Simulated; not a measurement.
# Cs4Si2P4, LDA: a self-consistent calculation at fixed positions

Program: an electronic-structure code (development build), plane waves with its own PAW datasets. The cell is a known structure type with other elements put in, at an estimated volume, with no exact symmetry. It was generated, and needn't be a real material.

## Input

Lengths are in Å, energies in eV and positions fractional. Keys for the starting density, mixing and convergence are left out.

```yaml
crystal:
  lattice:
    - [-0.07625048, -0.13552703, 6.41442125]
    - [7.09224747, -3.80640526, 3.20189275]
    - [7.24253983, 3.94657883, -3.37574667]
  atoms:
    - { symbol: Cs, position: [0.324206, 0.030217, 0.674454] }
    - { symbol: Cs, position: [0.660673, 0.978156, 0.322416] }
    - { symbol: Cs, position: [0.171703, 0.702957, 0.029842] }
    - { symbol: Cs, position: [0.839228, 0.337304, 0.972636] }
    - { symbol: Si, position: [0.258083, 0.503095, 0.506639] }
    - { symbol: Si, position: [0.758162, 0.484894, 0.491787] }
    - { symbol: P, position: [0.371157, 0.724515, 0.452761] }
    - { symbol: P, position: [0.628673, 0.260805, 0.533565] }
    - { symbol: P, position: [0.156173, 0.431957, 0.738033] }
    - { symbol: P, position: [0.870681, 0.563873, 0.276606] }
kpoints:
  mp_grid: { grid: [4, 3, 3], shift: [0.0, 0.0, 0.0] }
magnetization:
  spin_polarized: false
scf:
  occupations: { method: fermi_dirac }
  lower_state_search: "off"
hamiltonian:
  pseudopotentials: { kind: paw }
  xc: lda
basis:
  ecutwfc: 420
```

## Result

- Free energy: -26145.4387 eV per cell, -2614.5439 eV per atom (its zero depends on the PAW datasets)
- Energy extrapolated to zero smearing: -26145.4381 eV per cell
- Valence electrons: 64
- k-points at the start of the run: 19
- Spin: not polarised

Electrons near each atom are the smooth valence density's integral over a sphere (radii in Å: Cs 1.40, Si 1.40, P 1.39). The spheres may overlap, only waves up to 11 Å⁻¹ are summed, and the values aren't ionic charges.

| Atom | Electrons |
|---|---|
| Cs 1 | 6.68 |
| Cs 2 | 6.68 |
| Cs 3 | 6.68 |
| Cs 4 | 6.67 |
| Si 5 | 3.62 |
| Si 6 | 3.49 |
| P 7 | 4.52 |
| P 8 | 4.46 |
| P 9 | 4.45 |
| P 10 | 4.60 |

Long-wave Fourier components of the smooth valence density, as its integral over the cell times exp(-iG·r), in electrons:

| h k l | d, Å | Re | Im |
|---|---|---|---|
| 0 1 1 | 7.165 | 6.22 | 0.92 |
| 0 0 1 | 6.775 | -7.96 | -0.49 |
| 0 1 0 | 6.670 | -6.76 | -0.02 |
| 1 0 -1 | 5.902 | 0.89 | -0.54 |
| 1 1 0 | 5.800 | -1.08 | -0.55 |
| 1 1 -1 | 5.008 | -0.36 | -0.92 |
| 1 0 0 | 4.803 | -0.38 | -0.82 |
| 1 0 -2 | 4.165 | 9.04 | 0.58 |
| 0 1 2 | 4.080 | -9.84 | -0.88 |
| 1 2 0 | 4.047 | -7.30 | 2.62 |
| 0 2 1 | 4.012 | -11.5 | 2.45 |
| 1 -1 -1 | 4.000 | -6.52 | -1.89 |
| 1 1 1 | 3.979 | 7.73 | -1.02 |
| 1 -1 -2 | 3.873 | -0.94 | -0.17 |

This state isn't known to be the ground state.
